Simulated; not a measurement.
# BeK4As2, PBE: a self-consistent calculation at fixed positions

Program: an electronic-structure code (development build), plane waves with its own PAW datasets. The cell is strained, with displaced atoms. It was generated, and needn't be a real material.

## Input

Lengths are in Å, energies in eV and positions fractional. Keys for the starting density, mixing and convergence are left out.

```yaml
crystal:
  lattice:
    - [2.795718, 4.922701, -0.045676]
    - [-2.861289, 4.960559, -0.050816]
    - [0.029639, -3.378755, 8.70228]
  atoms:
    - { symbol: Be, position: [0.99117, 0.021921, 0.005706] }
    - { symbol: K, position: [0.375241, 0.378768, 0.12723] }
    - { symbol: K, position: [0.625854, 0.61511, 0.882865] }
    - { symbol: As, position: [0.098906, 0.063253, 0.235382] }
    - { symbol: As, position: [0.922727, 0.925337, 0.760651] }
    - { symbol: K, position: [0.202818, 0.199945, 0.621969] }
    - { symbol: K, position: [0.793208, 0.790753, 0.385531] }
kpoints:
  mp_grid: { grid: [4, 4, 2], shift: [0.0, 0.5, 0.5] }
magnetization:
  spin_polarized: false
scf:
  occupations: { method: cold, width: 0.2317 }
  lower_state_search: "off"
hamiltonian:
  pseudopotentials: { kind: paw }
  xc: pbe
basis:
  ecutwfc: 420
```

## Result

- Free energy: -15959.0077 eV per cell, -2279.8582 eV per atom (its zero depends on the PAW datasets)
- Energy extrapolated to zero smearing: -15959.0077 eV per cell
- Valence electrons: 68
- k-points at the start of the run: 16
- Spin: not polarised

Electrons near each atom are the smooth valence density's integral over a sphere (radii in Å: Be 1.31, K 1.40, As 1.40). The spheres may overlap, only waves up to 11 Å⁻¹ are summed, and the values aren't ionic charges.

| Atom | Electrons |
|---|---|
| Be 1 | 2.11 |
| K 2 | 7.84 |
| K 3 | 7.84 |
| As 4 | 14.13 |
| As 5 | 14.06 |
| K 6 | 7.83 |
| K 7 | 7.84 |

Long-wave Fourier components of the smooth valence density, as its integral over the cell times exp(-iG·r), in electrons:

| h k l | d, Å | Re | Im |
|---|---|---|---|
| 0 0 1 | 8.669 | 3.77 | -0.10 |
| 1 1 -1 | 4.871 | 18.3 | -1.28 |
| 0 1 0 | 4.841 | 18.5 | 0.57 |
| 1 0 0 | 4.790 | 17.3 | -1.34 |
| 0 1 -1 | 4.633 | 1.33 | -0.45 |
| 1 1 0 | 4.589 | 4.39 | -1.01 |
| 1 0 -1 | 4.582 | 4.43 | -1.51 |
| 0 0 2 | 4.334 | -22.0 | -0.79 |
| 1 1 -2 | 3.971 | -15.5 | 0.11 |
| 0 1 1 | 3.911 | -14.1 | -0.35 |
| 1 0 1 | 3.888 | -16.7 | 0.95 |
| 0 1 -2 | 3.601 | 0.99 | 1.27 |
| 1 0 -2 | 3.574 | 3.08 | 2.81 |
| 1 1 1 | 3.548 | 2.85 | 0.32 |

This state isn't known to be the ground state.
